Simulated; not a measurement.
# Nb2N2, PBE +U: a self-consistent calculation at fixed positions

Program: an electronic-structure code (development build), plane waves with its own PAW datasets. The cell is a known structure type with other elements put in, at an estimated volume. It was generated, and needn't be a real material.

## Input

Lengths are in Å, energies in eV and positions fractional. Keys for the starting density, mixing and convergence are left out.

```yaml
crystal:
  lattice:
    - [4.37254835, 2.18627417, 2.18627417]
    - [2.18627417, 4.37254835, 2.18627417]
    - [2.18627417, 2.18627417, 4.37254835]
  atoms:
    - { symbol: Nb, position: [0.0, 0.0, 0.0], spin: 2.0 }
    - { symbol: Nb, position: [0.5, 0.5, 0.5], spin: -2.0 }
    - { symbol: "N", position: [0.25, 0.25, 0.25] }
    - { symbol: "N", position: [0.75, 0.75, 0.75] }
kpoints:
  mp_grid: { grid: [7, 7, 7], shift: [0.0, 0.0, 0.0] }
magnetization:
  spin_polarized: true
scf:
  occupations: { method: gaussian, width: 0.0425 }
hamiltonian:
  pseudopotentials: { kind: paw }
  xc: pbe
  hubbard:
    projectors: all-electron-ortho-atomic
    sites: [{ species: Nb, l: d, u_eff: 1.42 }]
basis:
  ecutwfc: 420
```

## Result

- Free energy: -9873.0250 eV per cell, -2468.2562 eV per atom (its zero depends on the PAW datasets)
- Energy extrapolated to zero smearing: -9873.0235 eV per cell
- Valence electrons: 36
- k-points at the start of the run: 44
- Spin: collinear, with every site's spin moment under 0.01 μB

Electrons near each atom are the smooth valence density's integral over a sphere (radii in Å: Nb 1.40, N 1.02). The spheres may overlap, only waves up to 11 Å⁻¹ are summed, and the values aren't ionic charges.

| Atom | Electrons |
|---|---|
| Nb 1 | 11.81 |
| Nb 2 | 11.81 |
| N 3 | 5.13 |
| N 4 | 5.13 |

Long-wave Fourier components of the smooth valence density, as its integral over the cell times exp(-iG·r), in electrons:

| h k l | d, Å | Re | Im |
|---|---|---|---|
| 1 0 1 | 2.525 | 5.12 | 0.00 |
| 0 1 1 | 2.525 | 5.12 | 0.00 |
| 1 1 0 | 2.525 | 5.12 | 0.00 |
| 2 2 2 | 2.525 | 5.12 | 0.00 |
| 1 1 2 | 2.186 | 13.5 | 0.00 |
| 1 2 1 | 2.186 | 13.5 | 0.00 |
| 2 1 1 | 2.186 | 13.5 | 0.00 |
| 0 1 -1 | 1.546 | 6.25 | 0.00 |
| 1 -1 0 | 1.546 | 6.25 | 0.00 |
| 1 0 -1 | 1.546 | 6.25 | 0.00 |
| 3 2 3 | 1.546 | 6.25 | 0.00 |
| 2 3 3 | 1.546 | 6.25 | 0.00 |
| 3 3 2 | 1.546 | 6.25 | 0.00 |
| 2 0 0 | 1.318 | 0.81 | 0.00 |

This state isn't known to be the ground state.
